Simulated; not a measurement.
# Tl2GeSnBi4, a composed functional: a self-consistent calculation at fixed positions

Program: an electronic-structure code (development build), plane waves with its own PAW datasets. The cell is a known structure type with other elements put in, then strained and with its atoms displaced. It was generated, and needn't be a real material.

## Input

Lengths are in Å, energies in eV and positions fractional. Keys for the starting density, mixing and convergence are left out.

```yaml
crystal:
  lattice:
    - [-4.018145, 4.05423, 3.490997]
    - [4.056143, -4.191928, 3.697133]
    - [4.045909, 4.219692, -3.652552]
  atoms:
    - { symbol: Tl, position: [0.505577, 0.018556, 0.500528] }
    - { symbol: Tl, position: [0.003124, 0.507196, 0.499714] }
    - { symbol: Ge, position: [0.494697, 0.517057, 0.006344] }
    - { symbol: Sn, position: [0.042465, 0.018542, 0.026654] }
    - { symbol: Bi, position: [0.413157, 0.408836, 0.352888] }
    - { symbol: Bi, position: [0.577727, 0.926302, 0.986857] }
    - { symbol: Bi, position: [0.035317, 0.07595, 0.618822] }
    - { symbol: Bi, position: [0.940404, 0.590559, 0.019305] }
kpoints:
  mp_grid: { grid: [2, 2, 2], shift: [0, 0, 0] }
magnetization:
  spin_polarized: false
scf:
  occupations: { method: fermi_dirac }
hamiltonian:
  pseudopotentials: { kind: paw }
  xc: { preset: r2scan0, exx: 0.081 }
basis:
  ecutwfc: 500
```

## Result

The hybrid ran on the mesh above. Its free energy and density were then corrected to a 4×4×3 mesh, by adding the change that an r2SCAN run showed between the two meshes.

- Free energy: -82894.8241 eV per cell, -10361.8530 eV per atom (its zero depends on the PAW datasets)
- Valence electrons: 114
- k-points at the start of the run: 8
- Spin: not polarised

Electrons near each atom are the smooth valence density's integral over a sphere (radii in Å: Tl 1.40, Ge 1.40, Sn 1.40, Bi 1.40). The spheres may overlap, only waves up to 11 Å⁻¹ are summed, and the values aren't ionic charges.

| Atom | Electrons |
|---|---|
| Tl 1 | 11.22 |
| Tl 2 | 11.23 |
| Ge 3 | 12.84 |
| Sn 4 | 12.57 |
| Bi 5 | 13.02 |
| Bi 6 | 12.91 |
| Bi 7 | 12.81 |
| Bi 8 | 12.90 |

Long-wave Fourier components of the smooth valence density, as its integral over the cell times exp(-iG·r), in electrons:

| h k l | d, Å | Re | Im |
|---|---|---|---|
| 0 0 1 | 5.808 | 10.7 | -4.38 |
| 1 -1 0 | 5.767 | 12.4 | 1.66 |
| 0 1 -1 | 5.530 | -0.57 | 4.45 |
| 0 1 0 | 5.405 | 0.40 | -0.94 |
| 1 0 -1 | 5.346 | 0.47 | -0.39 |
| 1 0 0 | 5.322 | 0.85 | -2.10 |
| 1 -1 1 | 4.135 | 9.50 | -3.97 |
| 1 -1 -1 | 4.051 | 17.2 | 2.70 |
| 1 1 -1 | 3.592 | -1.38 | -4.66 |
| 0 1 -2 | 3.325 | 0.52 | 22.9 |
| 1 -2 1 | 3.323 | -2.36 | 17.1 |
| 1 -2 0 | 3.274 | -2.50 | 24.0 |
| 1 0 -2 | 3.262 | -0.91 | 26.2 |
| 1 0 1 | 3.246 | -5.73 | 17.3 |

This state isn't known to be the ground state.
